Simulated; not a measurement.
# Ir2Mg2, LDA with spin-orbit coupling: a self-consistent calculation at fixed positions

Program: an electronic-structure code (development build), plane waves with its own PAW datasets. The cell is a known structure type with other elements put in, at an estimated volume. It was generated, and needn't be a real material.

## Input

Lengths are in Å, energies in eV and positions fractional. Keys for the starting density, mixing and convergence are left out.

```yaml
crystal:
  lattice:
    - [3.16381035, 0.0, 3.16381035]
    - [0.0, 3.16381035, 0.0]
    - [3.16381035, 0.0, -3.16381035]
  atoms:
    - { symbol: Ir, position: [0.0, 0.5, 0.5], spin: 1, spin_axis: [0.70711, 0.0, -0.70711] }
    - { symbol: Ir, position: [0.5, 0.5, 0.0], spin: 1, spin_axis: [0.70711, 0.0, -0.70711] }
    - { symbol: Mg, position: [0.0, 0.0, 0.0] }
    - { symbol: Mg, position: [0.5, 0.0, 0.5] }
kpoints:
  mp_grid: { grid: [4, 6, 4], shift: [0.0, 0.5, 0.0] }
magnetization:
  noncollinear: true
  spin_orbit: true
scf:
  occupations: { method: fermi_dirac }
hamiltonian:
  pseudopotentials: { kind: paw_fr }
  xc: lda
basis:
  ecutwfc: 420
```

## Result

- Free energy: -27191.8584 eV per cell, -6797.9646 eV per atom (its zero depends on the PAW datasets)
- Energy extrapolated to zero smearing: -27191.7912 eV per cell
- Valence electrons: 54
- k-points at the start of the run: 27
- Spin: spinor wavefunctions, with every site's spin moment under 0.01 μB

Electrons near each atom are the smooth valence density's integral over a sphere (radii in Å: Ir 1.40, Mg 1.40). The spheres may overlap, only waves up to 11 Å⁻¹ are summed, and the values aren't ionic charges.

| Atom | Electrons |
|---|---|
| Ir 1 | 15.83 |
| Ir 2 | 15.83 |
| Mg 3 | 9.41 |
| Mg 4 | 9.41 |

Long-wave Fourier components of the smooth valence density, as the integral over the cell of the density times exp(-iG·r), in electrons:

| h k l | d, Å | Re | Im |
|---|---|---|---|
| 1 0 -1 | 3.164 | -6.28 | 0.00 |
| 0 1 0 | 3.164 | -6.33 | 0.00 |
| 1 0 1 | 3.164 | -6.28 | 0.00 |
| 0 0 2 | 2.237 | 25.9 | 0.00 |
| 1 1 1 | 2.237 | 26.0 | 0.00 |
| 1 1 -1 | 2.237 | 26.0 | 0.00 |
| 1 -1 1 | 2.237 | 26.0 | 0.00 |
| 1 -1 -1 | 2.237 | 26.0 | 0.00 |
| 2 0 0 | 2.237 | 25.9 | 0.00 |
| 0 1 2 | 1.827 | 1.29 | 0.00 |
| 0 1 -2 | 1.827 | 1.29 | 0.00 |
| 2 1 0 | 1.827 | 1.29 | 0.00 |
| 2 -1 0 | 1.827 | 1.29 | 0.00 |
| 2 0 -2 | 1.582 | 16.3 | 0.00 |

This state isn't known to be the ground state.
